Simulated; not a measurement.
# Mo2Al2B2, a composed functional: a self-consistent calculation at fixed positions

Program: an electronic-structure code (development build), plane waves with its own PAW datasets. The cell is disordered. It was generated, and needn't be a real material.

## Input

Lengths are in Å, energies in eV and positions fractional. Keys for the starting density, mixing and convergence are left out.

```yaml
crystal:
  lattice:
    - [4.525516, -1.187899, -0.027506]
    - [-0.375749, 4.32963, 0.034744]
    - [0.06016, -0.153249, 3.917129]
  atoms:
    - { symbol: Mo, position: [0.478084, 0.973399, 0.592326] }
    - { symbol: Mo, position: [0.257696, 0.382917, 0.257163] }
    - { symbol: Al, position: [0.91218, 0.4981, 0.708617] }
    - { symbol: Al, position: [0.748968, 0.832589, 0.080964] }
    - { symbol: B, position: [0.756642, 0.333315, 0.196181] }
    - { symbol: B, position: [0.201948, 0.857351, 0.088476] }
kpoints:
  mp_grid: { grid: [4, 5, 5], shift: [0.0, 0.0, 0.5] }
magnetization:
  spin_polarized: false
scf:
  occupations: { method: fermi_dirac }
  lower_state_search: "off"
hamiltonian:
  pseudopotentials: { kind: paw }
  xc: { exchange: r2scan, correlation: pbe }
basis:
  ecutwfc: 500
```

## Result

- Free energy: -11324.8627 eV per cell, -1887.4771 eV per atom (its zero depends on the PAW datasets)
- Energy extrapolated to zero smearing: -11324.8189 eV per cell
- Valence electrons: 40
- k-points at the start of the run: 51
- Spin: not polarised

Electrons near each atom are the smooth valence density's integral over a sphere (radii in Å: Mo 1.40, Al 1.40, B 1.15). The spheres may overlap, only waves up to 11 Å⁻¹ are summed, and the values aren't ionic charges.

| Atom | Electrons |
|---|---|
| Mo 1 | 12.98 |
| Mo 2 | 12.89 |
| Al 3 | 2.81 |
| Al 4 | 2.95 |
| B 5 | 3.11 |
| B 6 | 3.06 |

Long-wave Fourier components of the smooth valence density, as the integral over the cell of the density times exp(-iG·r), in electrons:

| h k l | d, Å | Re | Im |
|---|---|---|---|
| 1 0 0 | 4.406 | -8.93 | -9.55 |
| 0 1 0 | 4.091 | 2.07 | -4.08 |
| 0 0 1 | 3.918 | -5.58 | -6.68 |
| 1 -1 0 | 3.677 | -5.34 | 4.53 |
| 1 0 1 | 2.940 | 0.28 | -2.62 |
| 1 0 -1 | 2.916 | 12.9 | 4.50 |
| 0 1 -1 | 2.869 | 0.91 | -9.06 |
| 0 1 1 | 2.792 | -10.7 | 8.90 |
| 1 -1 1 | 2.725 | 8.97 | -8.97 |
| 1 -1 -1 | 2.640 | 0.99 | 6.03 |
| 1 1 0 | 2.594 | -8.66 | 2.03 |
| 2 -1 0 | 2.287 | 8.58 | -3.92 |
| 2 0 0 | 2.203 | -1.37 | 1.47 |
| 1 1 -1 | 2.176 | 0.80 | 0.99 |

This state isn't known to be the ground state.
